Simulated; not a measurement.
# CrS2LiSbY, r2SCAN: a self-consistent calculation at fixed positions

Program: an electronic-structure code (development build), plane waves with its own PAW datasets. The cell is a stack of two films. It was generated, and needn't be a real material.

## Input

Lengths are in Å, energies in eV and positions fractional. Keys for the starting density, mixing and convergence are left out.

```yaml
crystal:
  lattice:
    - [3.939255, -0.121557, -0.070299]
    - [2.074897, -3.457143, -0.070568]
    - [-0.175886, 0.102323, 10.078038]
  atoms:
    - { symbol: Cr, position: [0.304741, 0.532777, 0.306267] }
    - { symbol: S, position: [0.627988, 0.876838, 0.414934] }
    - { symbol: S, position: [0.949216, 0.214581, 0.196992] }
    - { symbol: Li, position: [0.31552, 0.533892, 0.067526] }
    - { symbol: Sb, position: [0.940625, 0.332954, 0.643269] }
    - { symbol: "Y", position: [0.597611, 0.001777, 0.862096] }
kpoints:
  mp_grid: { grid: [5, 5, 2], shift: [0.0, 0.0, 0.0] }
magnetization:
  spin_polarized: false
scf:
  occupations: { method: fermi_dirac }
  lower_state_search: "off"
hamiltonian:
  pseudopotentials: { kind: paw }
  xc: r2scan
basis:
  ecutwfc: 500
```

## Result

- Free energy: -15758.3454 eV per cell, -2626.3909 eV per atom (its zero depends on the PAW datasets)
- Energy extrapolated to zero smearing: -15758.1876 eV per cell
- Valence electrons: 55
- k-points at the start of the run: 26
- Spin: not polarised

Electrons near each atom are the smooth valence density's integral over a sphere (radii in Å: Cr 1.40, S 1.32, Li 1.40, Sb 1.40, Y 1.40). The spheres may overlap, only waves up to 11 Å⁻¹ are summed, and the values aren't ionic charges.

| Atom | Electrons |
|---|---|
| Cr 1 | 13.17 |
| S 2 | 5.26 |
| S 3 | 5.33 |
| Li 4 | 2.91 |
| Sb 5 | 12.97 |
| Y 6 | 8.79 |

Long-wave Fourier components of the smooth valence density, as its integral over the cell times exp(-iG·r), in electrons:

| h k l | d, Å | Re | Im |
|---|---|---|---|
| 0 0 1 | 10.072 | -7.38 | -3.05 |
| 0 0 2 | 5.036 | -13.0 | 3.21 |
| 1 1 0 | 3.496 | -1.35 | 1.33 |
| 0 1 0 | 3.391 | -7.93 | -6.90 |
| 0 0 3 | 3.357 | 10.3 | 8.66 |
| 1 1 -1 | 3.345 | -10.7 | 15.7 |
| 1 0 0 | 3.315 | 0.92 | -1.25 |
| 1 1 1 | 3.262 | 11.2 | -4.35 |
| 0 1 -1 | 3.232 | -0.41 | -6.69 |
| 0 1 1 | 3.196 | 13.1 | 10.5 |
| 1 0 -1 | 3.167 | 7.24 | -5.15 |
| 1 0 1 | 3.130 | -17.4 | 5.18 |
| 1 1 -2 | 2.928 | 12.5 | 1.76 |
| 0 1 -2 | 2.838 | 16.9 | -2.48 |

This state isn't known to be the ground state.
